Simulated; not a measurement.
# S4La2Li2Na2Be2As2, r2SCAN: a self-consistent calculation at fixed positions

Program: an electronic-structure code (development build), plane waves with its own PAW datasets. The cell is a stack of two films. It was generated, and needn't be a real material.

## Input

Lengths are in Å, energies in eV and positions fractional. Keys for the starting density, mixing and convergence are left out.

```yaml
crystal:
  lattice:
    - [3.900702, -0.003237, -0.001542]
    - [-1.947546, -3.372061, 0.001218]
    - [-0.009049, -0.003031, 22.888356]
  atoms:
    - { symbol: S, position: [0.460669, 0.808329, 0.17218] }
    - { symbol: S, position: [0.80498, 0.463398, 0.472219] }
    - { symbol: S, position: [0.767009, 0.507814, 0.038775] }
    - { symbol: S, position: [0.129968, 0.103595, 0.345948] }
    - { symbol: La, position: [0.115724, 0.13267, 0.104443] }
    - { symbol: La, position: [0.510258, 0.812767, 0.418114] }
    - { symbol: Li, position: [0.81108, 0.460148, 0.257324] }
    - { symbol: Li, position: [0.146236, 0.11316, 0.557537] }
    - { symbol: Na, position: [0.89654, 0.077404, 0.94972] }
    - { symbol: Na, position: [0.928851, 0.086958, 0.7498] }
    - { symbol: Be, position: [0.241555, 0.740527, 0.849924] }
    - { symbol: Be, position: [0.625962, 0.461464, 0.653268] }
    - { symbol: As, position: [0.260777, 0.790936, 0.659952] }
    - { symbol: As, position: [0.586918, 0.48677, 0.85319] }
kpoints:
  mp_grid: { grid: [5, 5, 1], shift: [0.0, 0.0, 0.5] }
magnetization:
  spin_polarized: false
scf:
  occupations: { method: gaussian, width: 0.1325 }
  lower_state_search: "off"
hamiltonian:
  pseudopotentials: { kind: paw }
  xc: r2scan
basis:
  ecutwfc: 500
```

## Result

- Free energy: -29472.2608 eV per cell, -2105.1615 eV per atom (its zero depends on the PAW datasets)
- Energy extrapolated to zero smearing: -29472.2604 eV per cell
- Valence electrons: 104
- k-points at the start of the run: 13
- Spin: not polarised

Electrons near each atom are the smooth valence density's integral over a sphere (radii in Å: S 1.32, La 1.40, Li 1.40, Na 1.40, Be 1.31, As 1.40). The spheres may overlap, only waves up to 11 Å⁻¹ are summed, and the values aren't ionic charges.

| Atom | Electrons |
|---|---|
| S 1 | 5.48 |
| S 2 | 5.65 |
| S 3 | 5.54 |
| S 4 | 5.43 |
| La 5 | 8.39 |
| La 6 | 8.49 |
| Li 7 | 2.25 |
| Li 8 | 2.35 |
| Na 9 | 8.25 |
| Na 10 | 8.25 |
| Be 11 | 1.99 |
| Be 12 | 1.90 |
| As 13 | 14.28 |
| As 14 | 14.31 |

Long-wave Fourier components of the smooth valence density, as its integral over the cell times exp(-iG·r), in electrons:

| h k l | d, Å | Re | Im |
|---|---|---|---|
| 0 0 1 | 22.888 | 5.13 | 12.9 |
| 0 0 2 | 11.444 | -0.77 | 3.19 |
| 0 0 3 | 7.630 | 0.43 | -13.4 |
| 0 0 4 | 5.722 | -18.8 | 11.7 |
| 0 0 5 | 4.578 | -5.29 | -14.0 |
| 0 0 6 | 3.815 | 8.44 | 1.94 |
| 1 0 0 | 3.379 | 2.44 | 2.31 |
| 1 -1 0 | 3.375 | 7.90 | 2.34 |
| 0 1 0 | 3.374 | 5.37 | 3.01 |
| 1 0 -1 | 3.344 | 2.98 | 12.1 |
| 1 0 1 | 3.343 | 2.39 | 12.3 |
| 1 -1 -1 | 3.339 | 14.2 | 0.04 |
| 1 -1 1 | 3.338 | 16.8 | 3.02 |
| 0 1 1 | 3.338 | -6.15 | -12.1 |

This state isn't known to be the ground state.
